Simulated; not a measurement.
# F6KTl2Mo, r2SCAN: a self-consistent calculation at fixed positions

Program: an electronic-structure code (development build), plane waves with its own PAW datasets. The cell is strained, with displaced atoms. It was generated, and needn't be a real material.

## Input

Lengths are in Å, energies in eV and positions fractional. Keys for the starting density, mixing and convergence are left out.

```yaml
crystal:
  lattice:
    - [0.007166, 4.494648, 4.474348]
    - [4.446336, 0.02642, 4.455095]
    - [4.458483, 4.487542, 0.014272]
  atoms:
    - { symbol: F, position: [0.78446, 0.187583, 0.261238] }
    - { symbol: F, position: [0.262181, 0.754392, 0.221699] }
    - { symbol: F, position: [0.183622, 0.790404, 0.782572] }
    - { symbol: F, position: [0.784288, 0.266106, 0.760313] }
    - { symbol: F, position: [0.189861, 0.220992, 0.763732] }
    - { symbol: F, position: [0.805409, 0.752411, 0.228915] }
    - { symbol: K, position: [0.546424, 0.479245, 0.484843] }
    - { symbol: Tl, position: [0.227509, 0.283092, 0.216806] }
    - { symbol: Tl, position: [0.744347, 0.736789, 0.710389] }
    - { symbol: Mo, position: [0.997597, 0.985383, 0.990625] }
kpoints:
  mp_grid: { grid: [4, 4, 4], shift: [0.5, 0.5, 0.5] }
magnetization:
  spin_polarized: true
scf:
  occupations: { method: methfessel_paxton, width: 0.2017 }
hamiltonian:
  pseudopotentials: { kind: paw }
  xc: r2scan
basis:
  ecutwfc: 500
```

## Result

- Free energy: -34291.2753 eV per cell, -3429.1275 eV per atom (its zero depends on the PAW datasets)
- Energy extrapolated to zero smearing: -34291.2771 eV per cell
- Valence electrons: 91
- k-points at the start of the run: 32
- Spin: collinear
- Total spin moment of the cell: about 3.0 μB

Electrons near each atom are the smooth valence density's integral over a sphere (radii in Å: F 0.96, K 1.40, Tl 1.40, Mo 1.40). The spheres may overlap, only waves up to 11 Å⁻¹ are summed, and the values aren't ionic charges. The spin moments are the program's own, from other spheres that don't overlap.

| Atom | Electrons | Spin moment, μB |
|---|---|---|
| F 1 | 6.74 | 0.03 |
| F 2 | 6.70 | 0.02 |
| F 3 | 6.85 | 0.08 |
| F 4 | 6.76 | 0.03 |
| F 5 | 6.78 | 0.05 |
| F 6 | 6.81 | 0.06 |
| K 7 | 7.99 | 0.00 |
| Tl 8 | 11.08 | 0.01 |
| Tl 9 | 11.09 | 0.00 |
| Mo 10 | 13.46 | 1.29 |

Long-wave Fourier components of the smooth valence density, as its integral over the cell times exp(-iG·r), in electrons:

| h k l | d, Å | Re | Im |
|---|---|---|---|
| 1 1 1 | 5.170 | 14.3 | 2.81 |
| 1 0 0 | 5.159 | 14.8 | 2.65 |
| 0 0 1 | 5.148 | 7.35 | -0.19 |
| 0 1 0 | 5.129 | 5.92 | 0.66 |
| 1 0 1 | 4.478 | 11.1 | -5.25 |
| 1 1 0 | 4.457 | 11.7 | -2.09 |
| 0 1 1 | 4.449 | 11.9 | 2.02 |
| 2 1 1 | 3.171 | 18.7 | 7.99 |
| 1 1 2 | 3.163 | 15.1 | 12.5 |
| 1 0 -1 | 3.151 | 18.1 | -9.04 |
| 1 -1 0 | 3.149 | 17.5 | -0.73 |
| 0 1 -1 | 3.147 | 15.6 | -0.72 |
| 1 2 1 | 3.147 | 17.1 | -0.48 |
| 2 1 2 | 2.706 | 1.37 | 4.30 |

This state isn't known to be the ground state.
